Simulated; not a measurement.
# As4KClO6, LDA: a self-consistent calculation at fixed positions

Program: an electronic-structure code (development build), plane waves with its own PAW datasets. The cell matches entry 4518918 of the Crystallography Open Database, at 1.041 times its volume per atom.

## Input

Lengths are in Å, energies in eV and positions fractional. Keys for the starting density, mixing and convergence are left out.

```yaml
crystal:
  lattice:
    - [5.295265, 0.0, 0.0]
    - [-2.647633, 4.585838, 0.0]
    - [0.0, 0.0, 8.966027]
  atoms:
    - { symbol: As, position: [0.33333, 0.66667, 0.29528] }
    - { symbol: As, position: [0.66667, 0.33333, 0.29528] }
    - { symbol: As, position: [0.33333, 0.66667, 0.70472] }
    - { symbol: As, position: [0.66667, 0.33333, 0.70472] }
    - { symbol: K, position: [0.0, 0.0, 0.0] }
    - { symbol: Cl, position: [0.0, 0.0, 0.5] }
    - { symbol: O, position: [0.5, 0.5, 0.1861] }
    - { symbol: O, position: [0.0, 0.5, 0.1861] }
    - { symbol: O, position: [0.5, 0.0, 0.1861] }
    - { symbol: O, position: [0.5, 0.5, 0.8139] }
    - { symbol: O, position: [0.5, 0.0, 0.8139] }
    - { symbol: O, position: [0.0, 0.5, 0.8139] }
kpoints:
  mp_grid: { grid: [4, 4, 2], shift: [0.0, 0.0, 0.5] }
magnetization:
  spin_polarized: false
scf:
  occupations: { method: gaussian, width: 0.02 }
  lower_state_search: "off"
hamiltonian:
  pseudopotentials: { kind: paw }
  xc: lda
basis:
  ecutwfc: 420
```

## Result

- Free energy: -24967.1922 eV per cell, -2080.5994 eV per atom (its zero depends on the PAW datasets)
- Energy extrapolated to zero smearing: -24967.1922 eV per cell
- Valence electrons: 112
- k-points at the start of the run: 4
- Spin: not polarised

Electrons near each atom are the smooth valence density's integral over a sphere (radii in Å: As 1.40, K 1.40, Cl 1.28, O 0.95). The spheres may overlap, only waves up to 11 Å⁻¹ are summed, and the values aren't ionic charges.

| Atom | Electrons |
|---|---|
| As 1 | 14.97 |
| As 2 | 14.97 |
| As 3 | 14.97 |
| As 4 | 14.97 |
| K 5 | 7.75 |
| Cl 6 | 6.10 |
| O 7 | 5.73 |
| O 8 | 5.73 |
| O 9 | 5.73 |
| O 10 | 5.73 |
| O 11 | 5.73 |
| O 12 | 5.73 |

Long-wave Fourier components of the smooth valence density, as its integral over the cell times exp(-iG·r), in electrons:

| h k l | d, Å | Re | Im |
|---|---|---|---|
| 0 0 1 | 8.966 | -0.49 | 0.00 |
| 0 1 0 | 4.586 | -22.9 | 0.00 |
| 1 0 0 | 4.586 | -22.9 | 0.00 |
| 1 -1 0 | 4.586 | -22.9 | 0.00 |
| 0 0 2 | 4.483 | -50.2 | 0.00 |
| 0 1 1 | 4.083 | 3.98 | 0.00 |
| 0 1 -1 | 4.083 | 3.98 | 0.00 |
| 1 0 1 | 4.083 | 3.98 | 0.00 |
| 1 0 -1 | 4.083 | 3.98 | 0.00 |
| 1 -1 1 | 4.083 | 3.98 | 0.00 |
| 1 -1 -1 | 4.083 | 3.98 | 0.00 |
| 0 1 2 | 3.206 | 32.7 | 0.00 |
| 0 1 -2 | 3.206 | 32.7 | 0.00 |
| 1 0 2 | 3.206 | 32.7 | 0.00 |

This state isn't known to be the ground state.
